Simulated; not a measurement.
# Si2Ni2Tm2, PBE: a self-consistent calculation at fixed positions

Program: an electronic-structure code (development build), plane waves with its own PAW datasets. The cell is a known structure type with other elements put in, at an estimated volume. It was generated, and needn't be a real material.

## Input

Lengths are in Å, energies in eV and positions fractional. Keys for the starting density, mixing and convergence are left out.

```yaml
crystal:
  lattice:
    - [2.02155646, 3.50143413, 0.0]
    - [-2.02155646, 3.50143413, 0.0]
    - [0.0, 0.0, 6.89189211]
  atoms:
    - { symbol: Si, position: [0.3333, 0.3334, 0.75], spin: 0.0 }
    - { symbol: Si, position: [0.6666, 0.6667, 0.25], spin: 0.0 }
    - { symbol: Ni, position: [0.3333, 0.3334, 0.25], spin: 2.0 }
    - { symbol: Ni, position: [0.6666, 0.6667, 0.75], spin: -2.0 }
    - { symbol: Tm, position: [0.0, 0.0, 0.0], spin: 2.0 }
    - { symbol: Tm, position: [0.0, 0.0, 0.5], spin: -2.0 }
kpoints:
  mp_grid: { grid: [5, 5, 3], shift: [0.0, 0.0, 0.0] }
magnetization:
  spin_polarized: true
scf:
  occupations: { method: cold, width: 0.2491 }
hamiltonian:
  pseudopotentials: { kind: paw }
  xc: pbe
basis:
  ecutwfc: 420
```

## Result

- Free energy: -38777.9412 eV per cell, -6462.9902 eV per atom (its zero depends on the PAW datasets)
- Energy extrapolated to zero smearing: -38777.9243 eV per cell
- Valence electrons: 90
- k-points at the start of the run: 38
- Spin: collinear
- Total spin moment of the cell: about 0.0 μB

Electrons near each atom are the smooth valence density's integral over a sphere (radii in Å: Si 1.40, Ni 1.38, Tm 1.40). The spheres may overlap, only waves up to 11 Å⁻¹ are summed, and the values aren't ionic charges. The spin moments are the program's own, from other spheres that don't overlap.

| Atom | Electrons | Spin moment, μB |
|---|---|---|
| Si 1 | 3.61 | 0.00 |
| Si 2 | 3.61 | 0.00 |
| Ni 3 | 17.93 | 0.00 |
| Ni 4 | 17.93 | 0.00 |
| Tm 5 | 20.97 | 1.50 |
| Tm 6 | 20.97 | -1.50 |

Long-wave Fourier components of the smooth valence density, as the integral over the cell of the density times exp(-iG·r), in electrons:

| h k l | d, Å | Re | Im |
|---|---|---|---|
| 0 1 0 | 3.501 | 18.0 | 0.01 |
| 1 0 0 | 3.501 | 18.0 | -0.01 |
| 1 1 0 | 3.501 | 18.0 | 0.00 |
| 0 0 2 | 3.446 | 1.75 | 0.00 |
| 0 1 1 | 3.122 | -21.9 | 0.01 |
| 0 1 -1 | 3.122 | 21.9 | -0.01 |
| 1 0 1 | 3.122 | -21.9 | -0.01 |
| 1 0 -1 | 3.122 | 21.9 | 0.01 |
| 1 1 1 | 3.122 | 21.9 | 0.00 |
| 1 1 -1 | 3.122 | -21.9 | 0.00 |
| 0 1 2 | 2.456 | 40.2 | 0.00 |
| 0 1 -2 | 2.456 | 40.2 | 0.00 |
| 1 0 2 | 2.456 | 40.2 | 0.00 |
| 1 0 -2 | 2.456 | 40.2 | 0.00 |

This state isn't known to be the ground state. An open f shell has many self-consistent states, and a run often ends in a higher one.
